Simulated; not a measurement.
# O6Ba2MoMn, a composed functional: a self-consistent calculation at fixed positions

Program: an electronic-structure code (development build), plane waves with its own PAW datasets. The cell is strained, with displaced atoms. It was generated, and needn't be a real material.

## Input

Lengths are in Å, energies in eV and positions fractional. Keys for the starting density, mixing and convergence are left out.

```yaml
crystal:
  lattice:
    - [-0.004679, 4.169794, 4.176582]
    - [4.161986, -0.001809, 4.173712]
    - [4.162557, 4.167495, -0.00238]
  atoms:
    - { symbol: O, position: [0.7423, 0.274972, 0.264859] }
    - { symbol: O, position: [0.271651, 0.708731, 0.250897] }
    - { symbol: O, position: [0.257398, 0.727, 0.738184] }
    - { symbol: O, position: [0.729225, 0.248986, 0.735117] }
    - { symbol: O, position: [0.241456, 0.255273, 0.741589] }
    - { symbol: O, position: [0.721236, 0.733823, 0.26341] }
    - { symbol: Ba, position: [0.224048, 0.254859, 0.266582] }
    - { symbol: Ba, position: [0.73891, 0.736754, 0.779452] }
    - { symbol: Mo, position: [0.49972, 0.504582, 0.502306] }
    - { symbol: Mn, position: [0.027685, 0.001465, 0.992325] }
kpoints:
  mp_grid: { grid: [4, 4, 4], shift: [0.5, 0.0, 0.5] }
magnetization:
  spin_polarized: false
scf:
  occupations: { method: cold, width: 0.0708 }
  lower_state_search: "off"
hamiltonian:
  pseudopotentials: { kind: paw }
  xc: { exchange: pbe, correlation: pbe }
basis:
  ecutwfc: 420
```

## Result

- Free energy: -24164.9084 eV per cell, -2416.4908 eV per atom (its zero depends on the PAW datasets)
- Energy extrapolated to zero smearing: -24164.9072 eV per cell
- Valence electrons: 85
- k-points at the start of the run: 32
- Spin: not polarised

Electrons near each atom are the smooth valence density's integral over a sphere (radii in Å: O 0.95, Ba 1.40, Mo 1.40, Mn 1.40). The spheres may overlap, only waves up to 11 Å⁻¹ are summed, and the values aren't ionic charges.

| Atom | Electrons |
|---|---|
| O 1 | 5.66 |
| O 2 | 5.65 |
| O 3 | 5.67 |
| O 4 | 5.65 |
| O 5 | 5.64 |
| O 6 | 5.67 |
| Ba 7 | 7.37 |
| Ba 8 | 7.37 |
| Mo 9 | 13.47 |
| Mn 10 | 14.30 |

Long-wave Fourier components of the smooth valence density, as its integral over the cell times exp(-iG·r), in electrons:

| h k l | d, Å | Re | Im |
|---|---|---|---|
| 1 0 0 | 4.819 | -0.18 | -2.22 |
| 0 0 1 | 4.816 | 0.38 | 0.68 |
| 0 1 0 | 4.815 | -2.35 | -0.08 |
| 1 1 1 | 4.812 | -1.70 | -1.49 |
| 1 1 0 | 4.176 | 21.3 | -4.32 |
| 1 0 1 | 4.170 | 21.4 | -0.79 |
| 0 1 1 | 4.165 | 21.5 | 3.55 |
| 2 1 1 | 2.951 | 15.3 | -6.55 |
| 1 0 -1 | 2.951 | 15.0 | -2.14 |
| 0 1 -1 | 2.950 | 15.4 | -0.78 |
| 1 -1 0 | 2.948 | 15.6 | 0.97 |
| 1 2 1 | 2.947 | 15.4 | -0.50 |
| 1 1 2 | 2.945 | 15.6 | -2.93 |
| 2 1 0 | 2.519 | 3.10 | -2.83 |

This state isn't known to be the ground state.
